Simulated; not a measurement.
# BPd3Nd, a composed functional: a self-consistent calculation at fixed positions

Program: an electronic-structure code (development build), plane waves with its own PAW datasets. The cell is strained, with displaced atoms. It was generated, and needn't be a real material.

## Input

Lengths are in Å, energies in eV and positions fractional. Keys for the starting density, mixing and convergence are left out.

```yaml
crystal:
  lattice:
    - [4.245486, 0.063769, 0.178413]
    - [0.063769, 4.170222, -0.002408]
    - [0.178413, -0.002408, 4.208427]
  atoms:
    - { symbol: B, position: [0.507028, 0.496721, 0.474432] }
    - { symbol: Pd, position: [0.9928, 0.532943, 0.5151] }
    - { symbol: Pd, position: [0.524471, 0.947876, 0.479153] }
    - { symbol: Pd, position: [0.483378, 0.500572, 0.023559] }
    - { symbol: Nd, position: [0.980981, 0.979599, 0.983271] }
kpoints:
  mp_grid: { grid: [4, 4, 4], shift: [0.0, 0.0, 0.5] }
magnetization:
  spin_polarized: false
scf:
  occupations: { method: fermi_dirac, width: 0.0301 }
  lower_state_search: "off"
hamiltonian:
  pseudopotentials: { kind: paw }
  xc:
    exchange: { pbe: { weight: 1.0, kappa: 0.695, mu: 0.1988 } }
    correlation: lyp
basis:
  ecutwfc: 420
```

## Result

- Free energy: -28310.0591 eV per cell, -5662.0118 eV per atom (its zero depends on the PAW datasets)
- Energy extrapolated to zero smearing: -28310.0244 eV per cell
- Valence electrons: 71
- k-points at the start of the run: 32
- Spin: not polarised

Electrons near each atom are the smooth valence density's integral over a sphere (radii in Å: B 1.15, Pd 1.40, Nd 1.40). The spheres may overlap, only waves up to 11 Å⁻¹ are summed, and the values aren't ionic charges.

| Atom | Electrons |
|---|---|
| B 1 | 3.56 |
| Pd 2 | 17.69 |
| Pd 3 | 17.80 |
| Pd 4 | 17.72 |
| Nd 5 | 11.74 |

Long-wave Fourier components of the smooth valence density, as its integral over the cell times exp(-iG·r), in electrons:

| h k l | d, Å | Re | Im |
|---|---|---|---|
| 1 0 0 | 4.233 | -6.95 | 2.56 |
| 0 0 1 | 4.197 | -7.11 | -1.99 |
| 0 1 0 | 4.169 | -7.63 | 8.70 |
| 1 0 1 | 3.115 | -3.84 | 2.59 |
| 1 1 0 | 3.016 | -3.66 | 2.64 |
| 0 1 -1 | 2.962 | -3.48 | -5.30 |
| 0 1 1 | 2.953 | -3.13 | -5.04 |
| 1 -1 0 | 2.926 | -2.15 | 3.54 |
| 1 0 -1 | 2.862 | -3.80 | -7.75 |
| 1 1 1 | 2.519 | 32.7 | 1.61 |
| 1 -1 1 | 2.471 | 32.3 | -1.87 |
| 1 1 -1 | 2.385 | 31.4 | 2.96 |
| 1 -1 -1 | 2.335 | 28.4 | -0.13 |
| 2 0 0 | 2.116 | 27.6 | 0.76 |

This state isn't known to be the ground state.
